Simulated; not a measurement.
# O4Ge2S8, a composed functional: a self-consistent calculation at fixed positions

Program: an electronic-structure code (development build), plane waves with its own PAW datasets. The cell is a known structure type with other elements put in, at an estimated volume. It was generated, and needn't be a real material.

## Input

Lengths are in Å, energies in eV and positions fractional. Keys for the starting density, mixing and convergence are left out.

```yaml
crystal:
  lattice:
    - [-8.867984, 0.0, 0.0]
    - [0.0, -4.582429, 3.219033]
    - [0.0, 4.582429, 3.219033]
  atoms:
    - { symbol: O, position: [0.0, 0.20747, 0.20747] }
    - { symbol: O, position: [0.5, 0.20747, 0.20747] }
    - { symbol: O, position: [0.75, 0.47938, 0.85786] }
    - { symbol: O, position: [0.25, 0.85786, 0.47938] }
    - { symbol: Ge, position: [0.75, 0.90394, 0.45694] }
    - { symbol: Ge, position: [0.25, 0.45694, 0.90394] }
    - { symbol: S, position: [0.9438, 0.09856, 0.64564] }
    - { symbol: S, position: [0.0562, 0.64564, 0.09856] }
    - { symbol: S, position: [0.5562, 0.09856, 0.64564] }
    - { symbol: S, position: [0.4438, 0.64564, 0.09856] }
    - { symbol: S, position: [0.75, 0.5092, 0.3848] }
    - { symbol: S, position: [0.25, 0.3848, 0.5092] }
    - { symbol: S, position: [0.75, 0.9522, 0.0936] }
    - { symbol: S, position: [0.25, 0.0936, 0.9522] }
kpoints:
  mp_grid: { grid: [2, 4, 4], shift: [0.0, 0.0, 0.0] }
magnetization:
  spin_polarized: false
scf:
  occupations: { method: fermi_dirac }
  lower_state_search: "off"
hamiltonian:
  pseudopotentials: { kind: paw }
  xc:
    exchange: { pbe: { weight: 1.0, kappa: 1.05, mu: 0.1913 } }
    correlation: { pbe: { weight: 1.0, beta: 0.0675 } }
basis:
  ecutwfc: 420
```

## Result

- Free energy: -17986.3532 eV per cell, -1284.7395 eV per atom (its zero depends on the PAW datasets)
- Energy extrapolated to zero smearing: -17986.0667 eV per cell
- Valence electrons: 100
- k-points at the start of the run: 14
- Spin: not polarised

Electrons near each atom are the smooth valence density's integral over a sphere (radii in Å: O 0.95, Ge 1.40, S 1.32). The spheres may overlap, only waves up to 11 Å⁻¹ are summed, and the values aren't ionic charges.

| Atom | Electrons |
|---|---|
| O 1 | 5.17 |
| O 2 | 5.17 |
| O 3 | 5.17 |
| O 4 | 5.17 |
| Ge 5 | 13.91 |
| Ge 6 | 13.91 |
| S 7 | 5.09 |
| S 8 | 5.09 |
| S 9 | 5.09 |
| S 10 | 5.09 |
| S 11 | 5.08 |
| S 12 | 5.08 |
| S 13 | 5.02 |
| S 14 | 5.02 |

Long-wave Fourier components of the smooth valence density, as its integral over the cell times exp(-iG·r), in electrons:

| h k l | d, Å | Re | Im |
|---|---|---|---|
| 0 0 1 | 5.268 | 1.11 | -5.31 |
| 0 1 0 | 5.268 | 1.11 | -5.31 |
| 0 1 -1 | 4.582 | -23.6 | 0.00 |
| 1 0 1 | 4.529 | 7.28 | -15.5 |
| 1 0 -1 | 4.529 | -7.28 | -15.5 |
| 1 1 0 | 4.529 | -7.28 | 15.5 |
| 1 -1 0 | 4.529 | 7.28 | 15.5 |
| 2 0 0 | 4.434 | -26.4 | 0.00 |
| 1 1 -1 | 4.071 | 1.32 | 0.00 |
| 1 -1 1 | 4.071 | -1.32 | 0.00 |
| 2 0 1 | 3.392 | 6.46 | -11.5 |
| 2 0 -1 | 3.392 | 6.46 | 11.5 |
| 2 1 0 | 3.392 | 6.46 | -11.5 |
| 2 -1 0 | 3.392 | 6.46 | 11.5 |

This state isn't known to be the ground state.
